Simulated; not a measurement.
# Sc3As3SnTiPt, a composed functional: a self-consistent calculation at fixed positions

Program: an electronic-structure code (development build), plane waves with its own PAW datasets. The cell is a stack of two films. It was generated, and needn't be a real material.

## Input

Lengths are in Å, energies in eV and positions fractional. Keys for the starting density, mixing and convergence are left out.

```yaml
crystal:
  lattice:
    - [4.26647, -0.009429, -0.014474]
    - [2.141401, -3.676968, 0.072121]
    - [-0.047309, -0.299524, 13.890128]
  atoms:
    - { symbol: Sc, position: [0.76182, 0.199035, 0.149979] }
    - { symbol: Sc, position: [0.152791, 0.52058, 0.389853] }
    - { symbol: Sc, position: [0.434305, 0.939109, 0.576589] }
    - { symbol: As, position: [0.012532, 0.518748, 0.06381] }
    - { symbol: As, position: [0.438024, 0.849304, 0.263314] }
    - { symbol: As, position: [0.718653, 0.321362, 0.477317] }
    - { symbol: Sn, position: [0.336198, 0.51778, 0.892711] }
    - { symbol: Ti, position: [0.756439, 0.721555, 0.769455] }
    - { symbol: Pt, position: [0.037663, 0.112501, 0.833917] }
kpoints:
  mp_grid: { grid: [5, 5, 2], shift: [0.0, 0.0, 0.0] }
magnetization:
  spin_polarized: true
scf:
  occupations: { method: fermi_dirac }
hamiltonian:
  pseudopotentials: { kind: paw }
  xc: { exchange: r2scan, correlation: pbe }
basis:
  ecutwfc: 500
```

## Result

- Free energy: -42095.2442 eV per cell, -4677.2494 eV per atom (its zero depends on the PAW datasets)
- Energy extrapolated to zero smearing: -42095.1654 eV per cell
- Valence electrons: 122
- k-points at the start of the run: 26
- Spin: collinear
- Total spin moment of the cell: about 2.2 μB

Electrons near each atom are the smooth valence density's integral over a sphere (radii in Å: Sc 1.40, As 1.40, Sn 1.40, Ti 1.40, Pt 1.40). The spheres may overlap, only waves up to 11 Å⁻¹ are summed, and the values aren't ionic charges. The spin moments are the program's own, from other spheres that don't overlap.

| Atom | Electrons | Spin moment, μB |
|---|---|---|
| Sc 1 | 9.41 | 0.01 |
| Sc 2 | 9.44 | 0.05 |
| Sc 3 | 9.34 | 0.46 |
| As 4 | 14.15 | 0.01 |
| As 5 | 14.08 | -0.01 |
| As 6 | 14.37 | 0.00 |
| Sn 7 | 12.57 | 0.00 |
| Ti 8 | 10.92 | 0.73 |
| Pt 9 | 17.40 | 0.00 |

Long-wave Fourier components of the smooth valence density, as its integral over the cell times exp(-iG·r), in electrons:

| h k l | d, Å | Re | Im |
|---|---|---|---|
| 0 0 1 | 13.880 | 7.31 | 2.26 |
| 0 0 2 | 6.940 | -2.19 | 17.5 |
| 0 0 3 | 4.627 | -31.3 | -5.33 |
| 1 1 0 | 3.696 | 0.90 | -12.8 |
| 1 0 0 | 3.681 | 4.49 | 1.58 |
| 0 1 0 | 3.670 | -8.86 | -2.00 |
| 0 1 1 | 3.586 | -7.17 | 6.51 |
| 1 1 1 | 3.586 | 0.05 | 8.28 |
| 1 0 -1 | 3.583 | 19.2 | -15.1 |
| 1 1 -1 | 3.558 | -5.25 | 5.43 |
| 1 0 1 | 3.534 | 18.4 | 1.26 |
| 0 1 -1 | 3.510 | -7.95 | -4.02 |
| 0 0 4 | 3.470 | -2.56 | -19.2 |
| 0 1 2 | 3.304 | -20.3 | -24.3 |

This state isn't known to be the ground state.
